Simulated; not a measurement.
# Zr4B4Pd4, a composed functional: a self-consistent calculation at fixed positions

Program: an electronic-structure code (development build), plane waves with its own PAW datasets. The cell is a known structure type with other elements put in, then strained and with its atoms displaced. It was generated, and needn't be a real material.

## Input

Lengths are in Å, energies in eV and positions fractional. Keys for the starting density, mixing and convergence are left out.

```yaml
crystal:
  lattice:
    - [5.826437, 0.068824, -0.146475]
    - [0.040582, 3.570413, -0.052358]
    - [-0.168658, -0.102244, 6.77838]
  atoms:
    - { symbol: Zr, position: [0.031197, 0.231388, 0.178672] }
    - { symbol: Zr, position: [0.474409, 0.751468, 0.6753] }
    - { symbol: Zr, position: [0.529408, 0.243437, 0.321278] }
    - { symbol: Zr, position: [0.977822, 0.750366, 0.820408] }
    - { symbol: B, position: [0.752548, 0.255096, 0.629633] }
    - { symbol: B, position: [0.73153, 0.739346, 0.127544] }
    - { symbol: B, position: [0.259031, 0.258708, 0.85886] }
    - { symbol: B, position: [0.237327, 0.755466, 0.375979] }
    - { symbol: Pd, position: [0.150293, 0.235798, 0.562022] }
    - { symbol: Pd, position: [0.352667, 0.744469, 0.064389] }
    - { symbol: Pd, position: [0.657541, 0.258466, 0.948077] }
    - { symbol: Pd, position: [0.85421, 0.742094, 0.439513] }
kpoints:
  mp_grid: { grid: [3, 5, 3], shift: [0.5, 0.0, 0.0] }
magnetization:
  spin_polarized: false
scf:
  occupations: { method: fermi_dirac }
  lower_state_search: "off"
hamiltonian:
  pseudopotentials: { kind: paw }
  xc: { exchange: r2scan, correlation: pbe }
basis:
  ecutwfc: 500
```

## Result

- Free energy: -45348.8878 eV per cell, -3779.0740 eV per atom (its zero depends on the PAW datasets)
- Energy extrapolated to zero smearing: -45348.7640 eV per cell
- Valence electrons: 132
- k-points at the start of the run: 23
- Spin: not polarised

Electrons near each atom are the smooth valence density's integral over a sphere (radii in Å: Zr 1.40, B 1.15, Pd 1.40). The spheres may overlap, only waves up to 11 Å⁻¹ are summed, and the values aren't ionic charges.

| Atom | Electrons |
|---|---|
| Zr 1 | 10.50 |
| Zr 2 | 10.51 |
| Zr 3 | 10.52 |
| Zr 4 | 10.51 |
| B 5 | 3.08 |
| B 6 | 3.17 |
| B 7 | 3.13 |
| B 8 | 3.13 |
| Pd 9 | 18.14 |
| Pd 10 | 18.05 |
| Pd 11 | 18.08 |
| Pd 12 | 18.06 |

Long-wave Fourier components of the smooth valence density, as its integral over the cell times exp(-iG·r), in electrons:

| h k l | d, Å | Re | Im |
|---|---|---|---|
| 0 0 1 | 6.770 | -0.23 | -0.91 |
| 1 0 0 | 5.820 | 0.53 | 0.00 |
| 1 0 -1 | 4.525 | -18.1 | -0.06 |
| 1 0 1 | 4.309 | -16.9 | 1.87 |
| 0 1 0 | 3.568 | 0.35 | 0.09 |
| 0 0 2 | 3.385 | 19.8 | -1.92 |
| 0 1 -1 | 3.195 | -0.95 | -0.17 |
| 0 1 1 | 3.120 | -1.66 | -0.81 |
| 1 1 0 | 3.073 | 1.80 | -2.02 |
| 1 -1 0 | 3.013 | 0.77 | -1.47 |
| 1 0 -2 | 2.991 | 22.8 | -0.14 |
| 2 0 0 | 2.910 | 2.04 | -0.54 |
| 1 0 2 | 2.865 | -22.5 | 3.07 |
| 1 1 -1 | 2.853 | 28.5 | 0.93 |

This state isn't known to be the ground state.
